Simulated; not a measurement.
# Ta2O9SrBa3, PBE: a self-consistent calculation at fixed positions

Program: an electronic-structure code (development build), plane waves with its own PAW datasets. The cell matches entry 4124646 of the Crystallography Open Database, at 1.033 times its volume per atom.

## Input

Lengths are in Å, energies in eV and positions fractional. Keys for the starting density, mixing and convergence are left out.

```yaml
crystal:
  lattice:
    - [3.007623, 5.209355, 0.0]
    - [-3.007623, 5.209355, 0.0]
    - [0.0, 0.0, 7.551915]
  atoms:
    - { symbol: Ta, position: [0.3333, 0.3334, 0.1667] }
    - { symbol: Ta, position: [0.6667, 0.6666, 0.8333] }
    - { symbol: O, position: [0.1667, 0.6666, 0.3333] }
    - { symbol: O, position: [0.1667, 0.1667, 0.3333] }
    - { symbol: O, position: [0.6666, 0.1667, 0.3333] }
    - { symbol: O, position: [0.8333, 0.3334, 0.6667] }
    - { symbol: O, position: [0.3334, 0.8333, 0.6667] }
    - { symbol: O, position: [0.8333, 0.8333, 0.6667] }
    - { symbol: Sr, position: [0.0, 0.0, 0.5] }
    - { symbol: Ba, position: [0.0, 0.0, 0.0] }
    - { symbol: O, position: [0.5, 0.5, 0.0] }
    - { symbol: O, position: [0.0, 0.5, 0.0] }
    - { symbol: O, position: [0.5, 0.0, 0.0] }
    - { symbol: Ba, position: [0.3333, 0.3334, 0.6667] }
    - { symbol: Ba, position: [0.6667, 0.6666, 0.3333] }
kpoints:
  mp_grid: { grid: [4, 4, 3], shift: [0.0, 0.0, 0.5] }
magnetization:
  spin_polarized: false
scf:
  occupations: { method: fermi_dirac }
  lower_state_search: "off"
hamiltonian:
  pseudopotentials: { kind: paw }
  xc: pbe
basis:
  ecutwfc: 420
```

## Result

- Free energy: -46381.6410 eV per cell, -3092.1094 eV per atom (its zero depends on the PAW datasets)
- Energy extrapolated to zero smearing: -46381.6410 eV per cell
- Valence electrons: 120
- k-points at the start of the run: 17
- Spin: not polarised

Electrons near each atom are the smooth valence density's integral over a sphere (radii in Å: Ta 1.40, O 0.95, Sr 1.40, Ba 1.40). The spheres may overlap, only waves up to 11 Å⁻¹ are summed, and the values aren't ionic charges.

| Atom | Electrons |
|---|---|
| Ta 1 | 11.07 |
| Ta 2 | 11.07 |
| O 3 | 5.65 |
| O 4 | 5.64 |
| O 5 | 5.64 |
| O 6 | 5.65 |
| O 7 | 5.64 |
| O 8 | 5.64 |
| Sr 9 | 8.91 |
| Ba 10 | 7.34 |
| O 11 | 5.66 |
| O 12 | 5.66 |
| O 13 | 5.66 |
| Ba 14 | 7.33 |
| Ba 15 | 7.33 |

Long-wave Fourier components of the smooth valence density, as its integral over the cell times exp(-iG·r), in electrons:

| h k l | d, Å | Re | Im |
|---|---|---|---|
| 0 0 1 | 7.552 | 2.41 | 0.00 |
| 0 1 0 | 5.209 | -2.24 | 0.00 |
| 1 1 0 | 5.209 | -2.22 | 0.00 |
| 1 0 0 | 5.209 | -2.22 | 0.00 |
| 0 1 1 | 4.288 | -23.3 | 0.00 |
| 0 1 -1 | 4.288 | 2.16 | 0.00 |
| 1 0 1 | 4.288 | -23.3 | 0.00 |
| 1 0 -1 | 4.288 | 2.16 | 0.00 |
| 1 1 1 | 4.288 | 2.16 | 0.00 |
| 1 1 -1 | 4.288 | -23.3 | 0.00 |
| 0 0 2 | 3.776 | -2.25 | 0.00 |
| 0 1 2 | 3.057 | -1.48 | 0.00 |
| 0 1 -2 | 3.057 | 14.7 | 0.00 |
| 1 0 2 | 3.057 | -1.50 | 0.00 |

This state isn't known to be the ground state.
